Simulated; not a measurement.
# Co2Ta2N2, HSE06: a self-consistent calculation at fixed positions

Program: an electronic-structure code (development build), plane waves with its own PAW datasets. The cell is a known structure type with other elements put in, at an estimated volume. It was generated, and needn't be a real material.

## Input

Lengths are in Å, energies in eV and positions fractional. Keys for the starting density, mixing and convergence are left out.

```yaml
crystal:
  lattice:
    - [2.943921, 0.0, 0.0]
    - [0.0, 2.943921, 0.0]
    - [0.0, 0.0, 7.452965]
  atoms:
    - { symbol: Co, position: [0.0, 0.5, 0.9], spin: 3.0 }
    - { symbol: Co, position: [0.5, 0.0, 0.1], spin: -3.0 }
    - { symbol: Ta, position: [0.0, 0.5, 0.335] }
    - { symbol: Ta, position: [0.5, 0.0, 0.665] }
    - { symbol: "N", position: [0.0, 0.5, 0.617] }
    - { symbol: "N", position: [0.5, 0.0, 0.383] }
kpoints:
  mp_grid: { grid: [6, 6, 3], shift: [0, 0, 0] }
magnetization:
  spin_polarized: true
scf:
  occupations: { method: fermi_dirac }
hamiltonian:
  pseudopotentials: { kind: paw }
  xc: hse06
basis:
  ecutwfc: 420
```

## Result

- Free energy: -30885.8320 eV per cell, -5147.6387 eV per atom (its zero depends on the PAW datasets)
- Energy extrapolated to zero smearing: -30885.8037 eV per cell
- Valence electrons: 70
- k-points at the start of the run: 20
- Spin: collinear
- Total spin moment of the cell: about 3.4 μB

Electrons near each atom are the smooth valence density's integral over a sphere (radii in Å: Co 1.39, Ta 1.40, N 1.02). The spheres may overlap, only waves up to 11 Å⁻¹ are summed, and the values aren't ionic charges. The spin moments are the program's own, from other spheres that don't overlap.

| Atom | Electrons | Spin moment, μB |
|---|---|---|
| Co 1 | 16.87 | 1.86 |
| Co 2 | 16.87 | 1.86 |
| Ta 3 | 11.85 | -0.01 |
| Ta 4 | 11.85 | -0.01 |
| N 5 | 5.30 | -0.03 |
| N 6 | 5.30 | -0.03 |

Long-wave Fourier components of the smooth valence density, as its integral over the cell times exp(-iG·r), in electrons:

| h k l | d, Å | Re | Im |
|---|---|---|---|
| 0 0 1 | 7.453 | 7.51 | 0.00 |
| 0 0 2 | 3.727 | 1.51 | 0.00 |
| 0 1 1 | 2.738 | 0.00 | -8.27 |
| 0 1 -1 | 2.738 | 0.00 | 8.27 |
| 1 0 1 | 2.738 | 0.00 | 8.27 |
| 1 0 -1 | 2.738 | 0.00 | -8.27 |
| 0 0 3 | 2.484 | 6.44 | 0.00 |
| 0 1 2 | 2.310 | 0.00 | -23.0 |
| 0 1 -2 | 2.310 | 0.00 | 23.0 |
| 1 0 2 | 2.310 | 0.00 | 23.0 |
| 1 0 -2 | 2.310 | 0.00 | -23.0 |
| 1 1 0 | 2.082 | -31.6 | 0.00 |
| 1 -1 0 | 2.082 | -31.6 | 0.00 |
| 1 1 1 | 2.005 | -8.75 | 0.00 |

This state isn't known to be the ground state. A hybrid can settle in a wrong state on a partly filled d or f shell, so these values are doubtful.
